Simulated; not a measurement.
# Mo2Zn4, HSE06: a self-consistent calculation at fixed positions

Program: an electronic-structure code (development build), plane waves with its own PAW datasets. The cell is a known structure type with other elements put in, at an estimated volume. It was generated, and needn't be a real material.

## Input

Lengths are in Å, energies in eV and positions fractional. Keys for the starting density, mixing and convergence are left out.

```yaml
crystal:
  lattice:
    - [2.842501, 0.0, 0.0]
    - [-1.421251, 2.461679, 0.0]
    - [0.0, 0.0, 11.342848]
  atoms:
    - { symbol: Mo, position: [0.3333, 0.6667, 0.25] }
    - { symbol: Mo, position: [0.6666, 0.3333, 0.75] }
    - { symbol: Zn, position: [0.3333, 0.6667, 0.625] }
    - { symbol: Zn, position: [0.6666, 0.3333, 0.125] }
    - { symbol: Zn, position: [0.3333, 0.6667, 0.875] }
    - { symbol: Zn, position: [0.6667, 0.3334, 0.375] }
kpoints:
  mp_grid: { grid: [5, 5, 1], shift: [0, 0, 0] }
magnetization:
  spin_polarized: false
scf:
  occupations: { method: fermi_dirac }
hamiltonian:
  pseudopotentials: { kind: paw }
  xc: hse06
basis:
  ecutwfc: 420
```

## Result

The hybrid ran on the mesh above. Its free energy and density were then corrected to a 7×7×2 mesh, by adding the change that a PBE run showed between the two meshes.

- Free energy: -23176.3126 eV per cell, -3862.7188 eV per atom (its zero depends on the PAW datasets)
- Valence electrons: 76
- k-points at the start of the run: 13
- Spin: not polarised

Electrons near each atom are the smooth valence density's integral over a sphere (radii in Å: Mo 1.40, Zn 1.40). The spheres may overlap, only waves up to 11 Å⁻¹ are summed, and the values aren't ionic charges.

| Atom | Electrons |
|---|---|
| Mo 1 | 14.12 |
| Mo 2 | 14.12 |
| Zn 3 | 12.43 |
| Zn 4 | 12.43 |
| Zn 5 | 12.43 |
| Zn 6 | 12.43 |

Long-wave Fourier components of the smooth valence density, as its integral over the cell times exp(-iG·r), in electrons:

| h k l | d, Å | Re | Im |
|---|---|---|---|
| 0 0 2 | 5.671 | -23.6 | 0.00 |
| 0 0 4 | 2.836 | -18.1 | 0.00 |
| 0 1 0 | 2.462 | -21.0 | 0.00 |
| 1 -1 0 | 2.462 | -21.0 | -0.01 |
| 1 0 0 | 2.462 | -21.0 | 0.00 |
| 0 1 1 | 2.406 | -7.76 | 0.00 |
| 0 1 -1 | 2.406 | 7.78 | 0.00 |
| 1 -1 1 | 2.406 | -7.77 | 0.00 |
| 1 -1 -1 | 2.406 | 7.77 | 0.00 |
| 1 0 1 | 2.406 | 7.77 | 0.00 |
| 1 0 -1 | 2.406 | -7.78 | 0.00 |
| 0 1 2 | 2.258 | 5.43 | 0.00 |
| 0 1 -2 | 2.258 | 5.43 | 0.00 |
| 1 -1 2 | 2.258 | 5.43 | 0.00 |

This state isn't known to be the ground state.
